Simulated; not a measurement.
# Na2Zr2As2S8, r2SCAN: a self-consistent calculation at fixed positions

Program: an electronic-structure code (development build), plane waves with its own PAW datasets. The cell is a known structure type with other elements put in, then strained and with its atoms displaced. It was generated, and needn't be a real material.

## Input

Lengths are in Å, energies in eV and positions fractional. Keys for the starting density, mixing and convergence are left out.

```yaml
crystal:
  lattice:
    - [-9.582795, -0.000978, -0.025527]
    - [0.008147, -4.767818, 3.249348]
    - [0.009122, 4.761217, 3.239625]
  atoms:
    - { symbol: Na, position: [0.740796, 0.779294, 0.404777] }
    - { symbol: Na, position: [0.239193, 0.409163, 0.769408] }
    - { symbol: Zr, position: [0.506016, 0.039337, 0.069765] }
    - { symbol: Zr, position: [0.994781, 0.015285, 0.024666] }
    - { symbol: As, position: [0.252044, 0.783219, 0.33512] }
    - { symbol: As, position: [0.747202, 0.37172, 0.782252] }
    - { symbol: S, position: [0.433086, 0.561372, 0.157119] }
    - { symbol: S, position: [0.567275, 0.175953, 0.605138] }
    - { symbol: S, position: [0.063316, 0.590782, 0.175091] }
    - { symbol: S, position: [0.923048, 0.159538, 0.586031] }
    - { symbol: S, position: [0.255015, 0.856592, 0.73859] }
    - { symbol: S, position: [0.745358, 0.707924, 0.835529] }
    - { symbol: S, position: [0.744806, 0.304774, 0.110704] }
    - { symbol: S, position: [0.262553, 0.115406, 0.308124] }
kpoints:
  mp_grid: { grid: [2, 4, 4], shift: [0.0, 0.5, 0.5] }
magnetization:
  spin_polarized: false
scf:
  occupations: { method: fermi_dirac }
  lower_state_search: "off"
hamiltonian:
  pseudopotentials: { kind: paw }
  xc: r2scan
basis:
  ecutwfc: 500
```

## Result

- Free energy: -28348.6369 eV per cell, -2024.9026 eV per atom (its zero depends on the PAW datasets)
- Energy extrapolated to zero smearing: -28348.4491 eV per cell
- Valence electrons: 120
- k-points at the start of the run: 16
- Spin: not polarised

Electrons near each atom are the smooth valence density's integral over a sphere (radii in Å: Na 1.40, Zr 1.40, As 1.40, S 1.32). The spheres may overlap, only waves up to 11 Å⁻¹ are summed, and the values aren't ionic charges.

| Atom | Electrons |
|---|---|
| Na 1 | 8.38 |
| Na 2 | 8.37 |
| Zr 3 | 9.76 |
| Zr 4 | 9.70 |
| As 5 | 14.96 |
| As 6 | 15.46 |
| S 7 | 5.40 |
| S 8 | 5.48 |
| S 9 | 5.43 |
| S 10 | 5.43 |
| S 11 | 5.42 |
| S 12 | 5.93 |
| S 13 | 5.62 |
| S 14 | 5.71 |

Long-wave Fourier components of the smooth valence density, as its integral over the cell times exp(-iG·r), in electrons:

| h k l | d, Å | Re | Im |
|---|---|---|---|
| 1 0 0 | 9.583 | -1.41 | 1.20 |
| 0 1 0 | 5.369 | 6.43 | 0.54 |
| 0 0 1 | 5.358 | 8.66 | -1.79 |
| 2 0 0 | 4.791 | -28.9 | -1.24 |
| 0 1 -1 | 4.764 | -21.5 | 4.53 |
| 1 -1 0 | 4.692 | -14.5 | -7.79 |
| 1 0 -1 | 4.686 | 16.7 | 1.97 |
| 1 1 0 | 4.675 | 14.7 | -4.40 |
| 1 0 1 | 4.668 | -15.5 | 6.90 |
| 1 1 -1 | 4.267 | -0.40 | 0.20 |
| 1 -1 1 | 4.266 | 0.53 | 0.95 |
| 2 -1 0 | 3.582 | 18.6 | 12.0 |
| 2 0 -1 | 3.580 | 16.1 | 10.8 |
| 2 1 0 | 3.567 | 19.1 | -8.66 |

This state isn't known to be the ground state.
